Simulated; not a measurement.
# LuBi2O4Br, a composed functional: a self-consistent calculation at fixed positions

Program: an electronic-structure code (development build), plane waves with its own PAW datasets. The cell is strained, with displaced atoms. It was generated, and needn't be a real material.

## Input

Lengths are in Å, energies in eV and positions fractional. Keys for the starting density, mixing and convergence are left out.

```yaml
crystal:
  lattice:
    - [3.746355, 0.012888, 0.005332]
    - [0.012888, 3.725113, -0.022778]
    - [0.012661, -0.054086, 9.217406]
  atoms:
    - { symbol: Lu, position: [0.025467, 0.986738, 0.010273] }
    - { symbol: Bi, position: [0.502961, 0.483061, 0.736684] }
    - { symbol: Bi, position: [0.506903, 0.460364, 0.269632] }
    - { symbol: O, position: [0.499705, 0.974705, 0.85099] }
    - { symbol: O, position: [0.989353, 0.494271, 0.858217] }
    - { symbol: O, position: [0.519922, 0.015995, 0.155597] }
    - { symbol: O, position: [0.018886, 0.496694, 0.131776] }
    - { symbol: Br, position: [0.988115, 0.031692, 0.497476] }
kpoints:
  mp_grid: { grid: [3, 3, 1], shift: [0, 0, 0] }
magnetization:
  spin_polarized: false
scf:
  occupations: { method: fermi_dirac, width: 0.0704 }
hamiltonian:
  pseudopotentials: { kind: paw }
  xc:
    exchange: pbe
    correlation: pbe
    exx: { coeff: 0.205, omega: 0.316 }
basis:
  ecutwfc: 420
```

## Result

The hybrid ran on the mesh above. Its free energy and density were then corrected to a 5×5×2 mesh, by adding the change that a PBE run showed between the two meshes.

- Free energy: -44589.7293 eV per cell, -5573.7162 eV per atom (its zero depends on the PAW datasets)
- Valence electrons: 86
- k-points at the start of the run: 5
- Spin: not polarised

Electrons near each atom are the smooth valence density's integral over a sphere (radii in Å: Lu 1.40, Bi 1.40, O 0.95, Br 1.40). The spheres may overlap, only waves up to 11 Å⁻¹ are summed, and the values aren't ionic charges.

| Atom | Electrons |
|---|---|
| Lu 1 | 23.11 |
| Bi 2 | 12.90 |
| Bi 3 | 12.92 |
| O 4 | 5.79 |
| O 5 | 5.78 |
| O 6 | 5.85 |
| O 7 | 5.80 |
| Br 8 | 6.12 |

Long-wave Fourier components of the smooth valence density, as its integral over the cell times exp(-iG·r), in electrons:

| h k l | d, Å | Re | Im |
|---|---|---|---|
| 0 0 1 | 9.217 | 28.8 | -1.43 |
| 0 0 2 | 4.608 | -1.07 | -1.59 |
| 1 0 0 | 3.746 | 3.98 | -1.82 |
| 0 1 0 | 3.725 | 4.31 | -2.50 |
| 1 0 1 | 3.474 | 17.3 | -4.13 |
| 0 1 -1 | 3.468 | 18.1 | 4.48 |
| 1 0 -1 | 3.467 | 17.6 | -2.16 |
| 0 1 1 | 3.439 | 14.0 | 0.74 |
| 0 0 3 | 3.072 | 2.42 | -4.01 |
| 0 1 -2 | 2.914 | 32.9 | 5.83 |
| 1 0 2 | 2.911 | 35.1 | -5.99 |
| 1 0 -2 | 2.903 | 36.5 | -0.31 |
| 0 1 2 | 2.880 | 31.5 | 0.99 |
| 1 1 0 | 2.651 | 15.1 | 0.72 |

This state isn't known to be the ground state.
